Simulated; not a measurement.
# Cu2Al4, a composed functional: a self-consistent calculation at fixed positions

Program: an electronic-structure code (development build), plane waves with its own PAW datasets. The cell is strained, with displaced atoms. It was generated, and needn't be a real material.

## Input

Lengths are in Å, energies in eV and positions fractional. Keys for the starting density, mixing and convergence are left out.

```yaml
crystal:
  lattice:
    - [-0.003677, 0.019966, 4.866794]
    - [3.007251, -2.927672, 2.418691]
    - [3.047971, 2.964716, -2.423266]
  atoms:
    - { symbol: Cu, position: [0.239465, 0.927302, 0.953055] }
    - { symbol: Cu, position: [0.758247, 0.944359, 0.962282] }
    - { symbol: Al, position: [0.631579, 0.518043, 0.85212] }
    - { symbol: Al, position: [0.203813, 0.173496, 0.516179] }
    - { symbol: Al, position: [0.356536, 0.537085, 0.199191] }
    - { symbol: Al, position: [0.830271, 0.859768, 0.498967] }
kpoints:
  mp_grid: { grid: [5, 4, 4], shift: [0.0, 0.0, 0.5] }
magnetization:
  spin_polarized: false
scf:
  occupations: { method: fermi_dirac }
  lower_state_search: "off"
hamiltonian:
  pseudopotentials: { kind: paw }
  xc: { exchange: r2scan, correlation: pbe }
basis:
  ecutwfc: 500
```

## Result

- Free energy: -15421.5979 eV per cell, -2570.2663 eV per atom (its zero depends on the PAW datasets)
- Energy extrapolated to zero smearing: -15421.5657 eV per cell
- Valence electrons: 50
- k-points at the start of the run: 40
- Spin: not polarised

Electrons near each atom are the smooth valence density's integral over a sphere (radii in Å: Cu 1.40, Al 1.40). The spheres may overlap, only waves up to 11 Å⁻¹ are summed, and the values aren't ionic charges.

| Atom | Electrons |
|---|---|
| Cu 1 | 19.34 |
| Cu 2 | 19.19 |
| Al 3 | 2.43 |
| Al 4 | 2.11 |
| Al 5 | 2.32 |
| Al 6 | 2.29 |

Long-wave Fourier components of the smooth valence density, as its integral over the cell times exp(-iG·r), in electrons:

| h k l | d, Å | Re | Im |
|---|---|---|---|
| 0 0 1 | 4.256 | 30.4 | 8.64 |
| 0 1 0 | 4.204 | 29.0 | 13.3 |
| 1 0 -1 | 3.796 | 0.76 | -0.03 |
| 1 1 0 | 3.790 | 3.64 | 1.49 |
| 1 0 0 | 3.773 | 1.28 | -0.12 |
| 1 1 -1 | 3.742 | 3.05 | 0.18 |
| 0 1 1 | 3.027 | 21.9 | 18.5 |
| 0 1 -1 | 2.956 | 27.7 | 4.05 |
| 2 1 -1 | 2.433 | -25.4 | -3.94 |
| 1 1 1 | 2.369 | 2.91 | 2.22 |
| 1 0 -2 | 2.364 | 0.01 | 0.03 |
| 1 -1 -1 | 2.353 | -0.49 | 0.36 |
| 1 0 1 | 2.347 | 2.11 | 0.57 |
| 1 2 0 | 2.343 | 2.87 | 3.17 |

This state isn't known to be the ground state.
